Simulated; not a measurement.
# PbFeO3, PBE0: a self-consistent calculation at fixed positions

Program: an electronic-structure code (development build), plane waves with its own PAW datasets. The cell is a known structure type with other elements put in, at an estimated volume. It was generated, and needn't be a real material.

## Input

Lengths are in Å, energies in eV and positions fractional. Keys for the starting density, mixing and convergence are left out.

```yaml
crystal:
  lattice:
    - [3.95381464, 0.0, 0.0]
    - [0.0, 3.95381464, 0.0]
    - [0.0, 0.0, 3.95381464]
  atoms:
    - { symbol: Pb, position: [0.0, 0.0, 0.0], spin: 0.0 }
    - { symbol: Fe, position: [0.5, 0.5, 0.5], spin: 4.0 }
    - { symbol: O, position: [0.5, 0.5, 0.0], spin: 0.0 }
    - { symbol: O, position: [0.5, 0.0, 0.5], spin: 0.0 }
    - { symbol: O, position: [0.0, 0.5, 0.5], spin: 0.0 }
kpoints:
  mp_grid: { grid: [3, 3, 3], shift: [0, 0, 0] }
magnetization:
  spin_polarized: true
scf:
  occupations: { method: fermi_dirac }
hamiltonian:
  pseudopotentials: { kind: paw }
  xc: pbe0
basis:
  ecutwfc: 420
```

## Result

The hybrid ran on the mesh above. Its free energy and density were then corrected to a 5×5×5 mesh, by adding the change that a PBE run showed between the two meshes.

- Free energy: -18085.8153 eV per cell, -3617.1631 eV per atom (its zero depends on the PAW datasets)
- Valence electrons: 48
- k-points at the start of the run: 4
- Spin: collinear
- Total spin moment of the cell: about 4.3 μB

Electrons near each atom are the smooth valence density's integral over a sphere (radii in Å: Pb 1.40, Fe 1.40, O 0.95). The spheres may overlap, only waves up to 11 Å⁻¹ are summed, and the values aren't ionic charges. The spin moments are the program's own, from other spheres that don't overlap.

| Atom | Electrons | Spin moment, μB |
|---|---|---|
| Pb 1 | 11.73 | 0.01 |
| Fe 2 | 15.95 | 3.65 |
| O 3 | 5.65 | 0.02 |
| O 4 | 5.65 | 0.02 |
| O 5 | 5.65 | 0.02 |

Long-wave Fourier components of the smooth valence density, as its integral over the cell times exp(-iG·r), in electrons:

| h k l | d, Å | Re | Im |
|---|---|---|---|
| 0 0 1 | 3.954 | -8.34 | 0.00 |
| 0 1 0 | 3.954 | -8.34 | 0.00 |
| 1 0 0 | 3.954 | -8.34 | 0.00 |
| 0 1 1 | 2.796 | 13.2 | 0.00 |
| 0 1 -1 | 2.796 | 13.2 | 0.00 |
| 1 0 1 | 2.796 | 13.2 | 0.00 |
| 1 0 -1 | 2.796 | 13.2 | 0.00 |
| 1 1 0 | 2.796 | 13.2 | 0.00 |
| 1 -1 0 | 2.796 | 13.2 | 0.00 |
| 1 1 1 | 2.283 | 6.75 | 0.00 |
| 1 1 -1 | 2.283 | 6.75 | 0.00 |
| 1 -1 1 | 2.283 | 6.75 | 0.00 |
| 1 -1 -1 | 2.283 | 6.75 | 0.00 |
| 0 0 2 | 1.977 | 21.3 | 0.00 |

This state isn't known to be the ground state. A hybrid can settle in a wrong state on a partly filled d or f shell, so these values are doubtful.
